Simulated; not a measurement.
# Ge2Zn2P4, a composed functional: a self-consistent calculation at fixed positions

Program: an electronic-structure code (development build), plane waves with its own PAW datasets. The cell matches entry 2310649 of the Crystallography Open Database, at 1.001 times its volume per atom.

## Input

Lengths are in Å, energies in eV and positions fractional. Keys for the starting density, mixing and convergence are left out.

```yaml
crystal:
  lattice:
    - [0.0, 5.462407, 0.0]
    - [5.462407, 0.0, 0.0]
    - [2.731204, 2.731204, -5.382372]
  atoms:
    - { symbol: Ge, position: [0.5, 0.5, 0.0] }
    - { symbol: Ge, position: [0.25, 0.75, 0.5] }
    - { symbol: Zn, position: [0.0, 0.0, 0.0] }
    - { symbol: Zn, position: [0.75, 0.25, 0.5] }
    - { symbol: P, position: [0.375, 0.389, 0.75] }
    - { symbol: P, position: [0.611, 0.125, 0.25] }
    - { symbol: P, position: [0.875, 0.861, 0.75] }
    - { symbol: P, position: [0.139, 0.625, 0.25] }
kpoints:
  mp_grid: { grid: [2, 2, 2], shift: [0, 0, 0] }
magnetization:
  spin_polarized: false
scf:
  occupations: { method: gaussian, width: 0.2247 }
hamiltonian:
  pseudopotentials: { kind: paw }
  xc:
    exchange: pbe
    correlation: pbe
    exx: { coeff: 0.118, omega: 0.179 }
basis:
  ecutwfc: 420
```

## Result

The hybrid ran on the mesh above. Its free energy and density were then corrected to a 4×4×4 mesh, by adding the change that a PBE run showed between the two meshes.

- Free energy: -18254.2489 eV per cell, -2281.7811 eV per atom (its zero depends on the PAW datasets)
- Valence electrons: 72
- k-points at the start of the run: 4
- Spin: not polarised

Electrons near each atom are the smooth valence density's integral over a sphere (radii in Å: Ge 1.40, Zn 1.40, P 1.39). The spheres may overlap, only waves up to 11 Å⁻¹ are summed, and the values aren't ionic charges.

| Atom | Electrons |
|---|---|
| Ge 1 | 13.32 |
| Ge 2 | 13.32 |
| Zn 3 | 11.49 |
| Zn 4 | 11.49 |
| P 5 | 4.68 |
| P 6 | 4.68 |
| P 7 | 4.68 |
| P 8 | 4.68 |

Long-wave Fourier components of the smooth valence density, as its integral over the cell times exp(-iG·r), in electrons:

| h k l | d, Å | Re | Im |
|---|---|---|---|
| 0 1 1 | 4.871 | -1.93 | -1.93 |
| 1 0 1 | 4.871 | -1.93 | 1.93 |
| 0 1 0 | 4.871 | -1.93 | 1.93 |
| 1 0 0 | 4.871 | -1.93 | -1.93 |
| 1 1 0 | 3.138 | 37.0 | 7.93 |
| 1 1 2 | 3.138 | 37.0 | -7.93 |
| 1 -1 1 | 3.138 | 37.0 | 7.93 |
| 1 -1 -1 | 3.138 | 37.0 | -7.93 |
| 0 1 2 | 2.999 | -0.90 | 0.90 |
| 0 1 -1 | 2.999 | -0.90 | -0.90 |
| 1 0 2 | 2.999 | -0.90 | -0.90 |
| 1 0 -1 | 2.999 | -0.90 | 0.90 |
| 0 2 1 | 2.731 | 28.6 | 0.00 |
| 2 0 1 | 2.731 | 28.6 | 0.00 |

This state isn't known to be the ground state.
